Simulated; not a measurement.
# Cd4Tl4Sb3As, PBE: a self-consistent calculation at fixed positions

Program: an electronic-structure code (development build), plane waves with its own PAW datasets. The cell is a crystal's, with a point defect. It was generated, and needn't be a real material.

## Input

Lengths are in Å, energies in eV and positions fractional. Keys for the starting density, mixing and convergence are left out.

```yaml
crystal:
  lattice:
    - [8.130729, -0.026776, -0.014934]
    - [-0.015996, 4.844282, 0.020622]
    - [-0.015549, 0.035942, 8.348053]
  atoms:
    - { symbol: Cd, position: [0.862636, 0.783726, 0.39642] }
    - { symbol: Cd, position: [0.640324, 0.202138, 0.912937] }
    - { symbol: Cd, position: [0.332199, 0.742995, 0.078228] }
    - { symbol: Cd, position: [0.116247, 0.20202, 0.558327] }
    - { symbol: Tl, position: [0.50213, 0.784774, 0.682256] }
    - { symbol: Tl, position: [0.964631, 0.279226, 0.133597] }
    - { symbol: Tl, position: [0.016251, 0.71682, 0.841271] }
    - { symbol: Tl, position: [0.503243, 0.243363, 0.346551] }
    - { symbol: Sb, position: [0.696323, 0.73806, 0.122281] }
    - { symbol: Sb, position: [0.814891, 0.231747, 0.600657] }
    - { symbol: Sb, position: [0.214457, 0.759355, 0.401083] }
    - { symbol: As, position: [0.283951, 0.224764, 0.910768] }
kpoints:
  mp_grid: { grid: [3, 4, 2], shift: [0.0, 0.0, 0.5] }
magnetization:
  spin_polarized: false
scf:
  occupations: { method: fermi_dirac }
  lower_state_search: "off"
hamiltonian:
  pseudopotentials: { kind: paw }
  xc: pbe
basis:
  ecutwfc: 420
```

## Result

- Free energy: -103103.2294 eV per cell, -8591.9358 eV per atom (its zero depends on the PAW datasets)
- Energy extrapolated to zero smearing: -103103.1969 eV per cell
- Valence electrons: 192
- k-points at the start of the run: 12
- Spin: not polarised

Electrons near each atom are the smooth valence density's integral over a sphere (radii in Å: Cd 1.40, Tl 1.40, Sb 1.40, As 1.40). The spheres may overlap, only waves up to 11 Å⁻¹ are summed, and the values aren't ionic charges.

| Atom | Electrons |
|---|---|
| Cd 1 | 18.82 |
| Cd 2 | 18.70 |
| Cd 3 | 18.71 |
| Cd 4 | 18.89 |
| Tl 5 | 11.21 |
| Tl 6 | 11.25 |
| Tl 7 | 11.21 |
| Tl 8 | 11.21 |
| Sb 9 | 13.16 |
| Sb 10 | 13.22 |
| Sb 11 | 13.17 |
| As 12 | 13.86 |

Long-wave Fourier components of the smooth valence density, as its integral over the cell times exp(-iG·r), in electrons:

| h k l | d, Å | Re | Im |
|---|---|---|---|
| 0 0 1 | 8.348 | 2.32 | -3.54 |
| 1 0 0 | 8.131 | 5.59 | 0.10 |
| 1 0 -1 | 5.835 | -29.2 | -1.51 |
| 1 0 1 | 5.814 | -25.5 | -3.46 |
| 0 1 0 | 4.844 | 14.7 | 0.29 |
| 0 1 1 | 4.205 | 20.4 | 6.61 |
| 0 1 -1 | 4.174 | -35.1 | -4.51 |
| 0 0 2 | 4.174 | 30.9 | 6.13 |
| 1 -1 0 | 4.173 | -7.70 | 3.54 |
| 1 1 0 | 4.149 | 3.21 | -0.72 |
| 2 0 0 | 4.065 | -14.0 | 0.72 |
| 1 -1 -1 | 3.747 | -14.2 | 5.82 |
| 1 1 1 | 3.724 | 3.02 | 3.27 |
| 1 -1 1 | 3.719 | -20.1 | -6.86 |

This state isn't known to be the ground state.
